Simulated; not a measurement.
# Cl6Sc2, PBE: a self-consistent calculation at fixed positions

Program: an electronic-structure code (development build), plane waves with its own PAW datasets. The cell matches entry 1536702 of the Crystallography Open Database, at 0.981 times its volume per atom.

## Input

Lengths are in Å, energies in eV and positions fractional. Keys for the starting density, mixing and convergence are left out.

```yaml
crystal:
  lattice:
    - [3.171346, 5.492927, 0.0]
    - [-3.171346, 5.492927, 0.0]
    - [0.0, -3.661951, 5.888322]
  atoms:
    - { symbol: Cl, position: [0.082, 0.4153, 0.246] }
    - { symbol: Cl, position: [0.7487, 0.082, 0.246] }
    - { symbol: Cl, position: [0.4153, 0.7487, 0.246] }
    - { symbol: Cl, position: [0.918, 0.5847, 0.754] }
    - { symbol: Cl, position: [0.2513, 0.918, 0.754] }
    - { symbol: Cl, position: [0.5847, 0.2513, 0.754] }
    - { symbol: Sc, position: [0.3333, 0.3333, 0.9999] }
    - { symbol: Sc, position: [0.6667, 0.6667, 0.0001] }
kpoints:
  mp_grid: { grid: [4, 4, 3], shift: [0.0, 0.0, 0.5] }
magnetization:
  spin_polarized: false
scf:
  occupations: { method: cold, width: 0.0216 }
  lower_state_search: "off"
hamiltonian:
  pseudopotentials: { kind: paw }
  xc: pbe
basis:
  ecutwfc: 420
```

## Result

- Free energy: -10765.2517 eV per cell, -1345.6565 eV per atom (its zero depends on the PAW datasets)
- Energy extrapolated to zero smearing: -10765.2517 eV per cell
- Valence electrons: 64
- k-points at the start of the run: 26
- Spin: not polarised

Electrons near each atom are the smooth valence density's integral over a sphere (radii in Å: Cl 1.28, Sc 1.40). The spheres may overlap, only waves up to 11 Å⁻¹ are summed, and the values aren't ionic charges.

| Atom | Electrons |
|---|---|
| Cl 1 | 6.21 |
| Cl 2 | 6.21 |
| Cl 3 | 6.21 |
| Cl 4 | 6.21 |
| Cl 5 | 6.21 |
| Cl 6 | 6.21 |
| Sc 7 | 9.42 |
| Sc 8 | 9.42 |

Long-wave Fourier components of the smooth valence density, as its integral over the cell times exp(-iG·r), in electrons:

| h k l | d, Å | Re | Im |
|---|---|---|---|
| 0 0 1 | 5.888 | 18.9 | 0.00 |
| 1 1 -1 | 5.245 | -8.58 | 0.00 |
| 0 1 0 | 5.245 | -8.58 | 0.00 |
| 1 0 0 | 5.245 | -8.58 | 0.00 |
| 0 1 -1 | 4.665 | -8.15 | 0.00 |
| 1 1 0 | 4.665 | -8.15 | 0.00 |
| 1 0 -1 | 4.665 | -8.15 | 0.00 |
| 0 1 1 | 3.442 | -6.80 | 0.00 |
| 1 0 1 | 3.442 | -6.80 | 0.00 |
| 1 1 -2 | 3.442 | -6.80 | 0.00 |
| 1 2 -1 | 3.171 | 1.63 | 0.00 |
| 1 -1 0 | 3.171 | 1.63 | 0.00 |
| 2 1 -1 | 3.171 | 1.63 | 0.00 |
| 0 1 -2 | 2.971 | -6.11 | 0.00 |

This state isn't known to be the ground state.
